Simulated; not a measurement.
# Fe4O8Ag4, PBE +U: a self-consistent calculation at fixed positions

Program: an electronic-structure code (development build), plane waves with its own PAW datasets. The cell matches entry 2105341 of the Crystallography Open Database, at 1.000 times its volume per atom.

## Input

Lengths are in Å, energies in eV and positions fractional. Keys for the starting density, mixing and convergence are left out.

```yaml
crystal:
  lattice:
    - [1.51964003, 2.63209255, 0.0]
    - [4.5589201, -2.63209255, 0.0]
    - [0.0, 0.0, 12.3961423]
  symmetry: { detect: false, time_reversal: true }
  atoms:
    - { symbol: Fe, position: [0.0, 0.0, 0.0], spin: 4.0 }
    - { symbol: Fe, position: [0.5, 0.5, 0.0], spin: 4.0 }
    - { symbol: Fe, position: [0.0, 0.0, 0.5], spin: -4.0 }
    - { symbol: Fe, position: [0.5, 0.5, 0.5], spin: -4.0 }
    - { symbol: O, position: [0.0, 0.3333, 0.0833] }
    - { symbol: O, position: [0.5, 0.8333, 0.0833] }
    - { symbol: O, position: [0.49995, 0.16665, 0.5833] }
    - { symbol: O, position: [0.99995, 0.66665, 0.5833] }
    - { symbol: O, position: [0.0, 0.3333, 0.4167] }
    - { symbol: O, position: [0.5, 0.8333, 0.4167] }
    - { symbol: O, position: [5.0e-05, 0.66665, 0.9167] }
    - { symbol: O, position: [0.50005, 0.16665, 0.9167] }
    - { symbol: Ag, position: [0.0, 0.3333, 0.25] }
    - { symbol: Ag, position: [0.5, 0.8333, 0.25] }
    - { symbol: Ag, position: [0.49995, 0.16665, 0.75] }
    - { symbol: Ag, position: [0.99995, 0.66665, 0.75] }
kpoints:
  mp_grid: { grid: [6, 4, 2], shift: [0.5, 0.0, 0.5] }
magnetization:
  spin_polarized: true
scf:
  occupations: { method: fermi_dirac }
  lower_state_search: standard
hamiltonian:
  pseudopotentials: { kind: paw }
  xc: pbe
  hubbard:
    projectors: all-electron-ortho-atomic
    sites: [{ species: Fe, l: d, u_eff: 1.32 }]
basis:
  ecutwfc: 420
```

## Result

- Free energy: -52814.3672 eV per cell, -3300.8980 eV per atom (its zero depends on the PAW datasets)
- Energy extrapolated to zero smearing: -52814.3463 eV per cell
- Valence electrons: 188
- k-points at the start of the run: 24
- Spin: collinear
- Total spin moment of the cell: about 0.0 μB

Electrons near each atom are the smooth valence density's integral over a sphere (radii in Å: Fe 1.40, O 0.95, Ag 1.40). The spheres may overlap, only waves up to 11 Å⁻¹ are summed, and the values aren't ionic charges. The spin moments are the program's own, from other spheres that don't overlap.

| Atom | Electrons | Spin moment, μB |
|---|---|---|
| Fe 1 | 15.76 | -3.76 |
| Fe 2 | 15.76 | 3.76 |
| Fe 3 | 15.77 | 3.76 |
| Fe 4 | 15.77 | -3.76 |
| O 5 | 5.70 | 0.09 |
| O 6 | 5.70 | -0.09 |
| O 7 | 5.70 | 0.09 |
| O 8 | 5.70 | -0.09 |
| O 9 | 5.70 | -0.09 |
| O 10 | 5.70 | 0.09 |
| O 11 | 5.70 | 0.09 |
| O 12 | 5.70 | -0.09 |
| Ag 13 | 18.14 | 0.00 |
| Ag 14 | 18.14 | 0.00 |
| Ag 15 | 18.14 | 0.00 |
| Ag 16 | 18.14 | 0.00 |

Long-wave Fourier components of the smooth valence density, as its integral over the cell times exp(-iG·r), in electrons:

| h k l | d, Å | Re | Im |
|---|---|---|---|
| 0 0 2 | 6.198 | 12.0 | 0.00 |
| 0 0 4 | 3.099 | 79.1 | 0.00 |
| 0 2 0 | 2.632 | 2.49 | -0.01 |
| 1 1 0 | 2.632 | 2.49 | -0.01 |
| 1 -1 0 | 2.632 | 2.50 | 0.00 |
| 0 2 1 | 2.575 | 52.2 | 0.02 |
| 0 2 -1 | 2.575 | -52.2 | -0.02 |
| 1 1 1 | 2.575 | -52.2 | -0.01 |
| 1 1 -1 | 2.575 | 52.2 | 0.02 |
| 1 -1 1 | 2.575 | 52.2 | 0.00 |
| 1 -1 -1 | 2.575 | -52.2 | 0.00 |
| 0 2 2 | 2.423 | 52.6 | 0.00 |
| 0 2 -2 | 2.423 | 52.6 | 0.00 |
| 1 1 2 | 2.423 | 52.6 | 0.01 |

This state isn't known to be the ground state.
